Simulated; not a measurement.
# Pt4Gd4, PBE +U: a self-consistent calculation at fixed positions

Program: an electronic-structure code (development build), plane waves with its own PAW datasets. The cell matches entry 2310168 of the Crystallography Open Database, at 1.026 times its volume per atom.

## Input

Lengths are in Å, energies in eV and positions fractional. Keys for the starting density, mixing and convergence are left out.

```yaml
crystal:
  lattice:
    - [7.22549343, 0.0, 0.0]
    - [0.0, 4.49626601, 0.0]
    - [0.0, 0.0, 5.62184539]
  atoms:
    - { symbol: Pt, position: [0.04, 0.25, 0.653] }
    - { symbol: Pt, position: [0.46, 0.75, 0.153] }
    - { symbol: Pt, position: [0.54, 0.25, 0.847] }
    - { symbol: Pt, position: [0.96, 0.75, 0.347] }
    - { symbol: Gd, position: [0.185, 0.25, 0.144] }
    - { symbol: Gd, position: [0.315, 0.75, 0.644] }
    - { symbol: Gd, position: [0.685, 0.25, 0.356] }
    - { symbol: Gd, position: [0.815, 0.75, 0.856] }
kpoints:
  mp_grid: { grid: [3, 4, 3], shift: [0.0, 0.5, 0.5] }
magnetization:
  spin_polarized: true
scf:
  occupations: { method: fermi_dirac }
hamiltonian:
  pseudopotentials: { kind: paw }
  xc: pbe
  hubbard:
    projectors: all-electron-ortho-atomic
    sites: [{ species: Gd, l: f, u_eff: 4.59 }]
basis:
  ecutwfc: 420
```

## Result

- Free energy: -87430.0725 eV per cell, -10928.7591 eV per atom (its zero depends on the PAW datasets)
- Energy extrapolated to zero smearing: -87430.0002 eV per cell
- Valence electrons: 144
- k-points at the start of the run: 8
- Spin: collinear
- Total spin moment of the cell: about 29.1 μB

Electrons near each atom are the smooth valence density's integral over a sphere (radii in Å: Pt 1.40, Gd 1.40). The spheres may overlap, only waves up to 11 Å⁻¹ are summed, and the values aren't ionic charges. The spin moments are the program's own, from other spheres that don't overlap.

| Atom | Electrons | Spin moment, μB |
|---|---|---|
| Pt 1 | 17.04 | -0.05 |
| Pt 2 | 17.04 | -0.05 |
| Pt 3 | 17.04 | -0.05 |
| Pt 4 | 17.04 | -0.05 |
| Gd 5 | 15.72 | 7.08 |
| Gd 6 | 15.72 | 7.08 |
| Gd 7 | 15.72 | 7.08 |
| Gd 8 | 15.72 | 7.08 |

Long-wave Fourier components of the smooth valence density, as its integral over the cell times exp(-iG·r), in electrons:

| h k l | d, Å | Re | Im |
|---|---|---|---|
| 1 0 1 | 4.437 | -18.2 | 0.00 |
| 1 0 -1 | 4.437 | -18.2 | 0.00 |
| 2 0 0 | 3.613 | 11.6 | 0.00 |
| 0 1 1 | 3.511 | 3.86 | 0.00 |
| 0 1 -1 | 3.511 | -3.86 | 0.00 |
| 1 1 1 | 3.158 | -18.1 | 0.00 |
| 1 1 -1 | 3.158 | -18.1 | 0.00 |
| 1 -1 1 | 3.158 | 18.1 | 0.00 |
| 1 -1 -1 | 3.158 | 18.1 | 0.00 |
| 2 0 1 | 3.039 | -6.57 | 0.00 |
| 2 0 -1 | 3.039 | 6.57 | 0.00 |
| 2 1 0 | 2.816 | -48.3 | 0.00 |
| 2 -1 0 | 2.816 | 48.3 | 0.00 |
| 0 0 2 | 2.811 | -23.6 | 0.00 |

This state isn't known to be the ground state.
